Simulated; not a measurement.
# Cu4Cl3BrO2, a composed functional: a self-consistent calculation at fixed positions

Program: an electronic-structure code (development build), plane waves with its own PAW datasets. The cell is a crystal's, with a point defect. It was generated, and needn't be a real material.

## Input

Lengths are in Å, energies in eV and positions fractional. Keys for the starting density, mixing and convergence are left out.

```yaml
crystal:
  lattice:
    - [-3.80882, 4.942221, 0.001378]
    - [3.818513, 0.008911, 4.99242]
    - [3.808382, 4.941881, 0.016617]
  atoms:
    - { symbol: Cu, position: [0.492296, 0.974593, 0.513012] }
    - { symbol: Cu, position: [0.463104, 0.979602, 0.99414] }
    - { symbol: Cu, position: [0.015452, 0.533187, 0.481302] }
    - { symbol: Cu, position: [0.542503, 0.508826, 0.473643] }
    - { symbol: Cl, position: [0.310499, 0.670398, 0.893658] }
    - { symbol: Cl, position: [0.935041, 0.886121, 0.327611] }
    - { symbol: Br, position: [0.692335, 0.36279, 0.06621] }
    - { symbol: Cl, position: [0.101768, 0.189956, 0.679085] }
    - { symbol: O, position: [0.639794, 0.241627, 0.686245] }
    - { symbol: O, position: [0.382096, 0.800201, 0.369363] }
kpoints:
  mp_grid: { grid: [4, 4, 4], shift: [0.5, 0.0, 0.0] }
magnetization:
  spin_polarized: false
scf:
  occupations: { method: fermi_dirac, width: 0.0628 }
  lower_state_search: "off"
hamiltonian:
  pseudopotentials: { kind: paw }
  xc: { exchange: pbe, correlation: lyp }
basis:
  ecutwfc: 420
```

## Result

- Free energy: -33662.1983 eV per cell, -3366.2198 eV per atom (its zero depends on the PAW datasets)
- Energy extrapolated to zero smearing: -33662.1467 eV per cell
- Valence electrons: 116
- k-points at the start of the run: 32
- Spin: not polarised

Electrons near each atom are the smooth valence density's integral over a sphere (radii in Å: Cu 1.40, Cl 1.28, Br 1.40, O 0.95). The spheres may overlap, only waves up to 11 Å⁻¹ are summed, and the values aren't ionic charges.

| Atom | Electrons |
|---|---|
| Cu 1 | 19.21 |
| Cu 2 | 19.26 |
| Cu 3 | 18.50 |
| Cu 4 | 18.31 |
| Cl 5 | 6.36 |
| Cl 6 | 6.20 |
| Br 7 | 6.05 |
| Cl 8 | 6.18 |
| O 9 | 5.69 |
| O 10 | 5.68 |

Long-wave Fourier components of the smooth valence density, as its integral over the cell times exp(-iG·r), in electrons:

| h k l | d, Å | Re | Im |
|---|---|---|---|
| 0 1 1 | 5.174 | 36.5 | -2.01 |
| 1 -1 0 | 5.164 | -39.1 | -4.94 |
| 1 0 0 | 5.160 | -34.9 | -2.80 |
| 0 0 1 | 5.149 | -35.4 | -0.29 |
| 0 1 0 | 4.985 | 2.22 | 8.44 |
| 1 0 1 | 4.942 | 0.52 | -6.70 |
| 1 -1 -1 | 3.809 | 0.37 | 4.73 |
| 1 1 1 | 3.516 | 4.30 | -3.10 |
| 1 -1 1 | 3.503 | -5.36 | -3.88 |
| 1 -2 -1 | 3.032 | 1.85 | -10.4 |
| 1 0 -1 | 3.021 | -3.10 | -2.15 |
| 2 -1 0 | 3.017 | 22.6 | 11.0 |
| 0 1 2 | 3.017 | -20.5 | 3.43 |
| 0 2 1 | 2.917 | -14.9 | -2.71 |

This state isn't known to be the ground state.
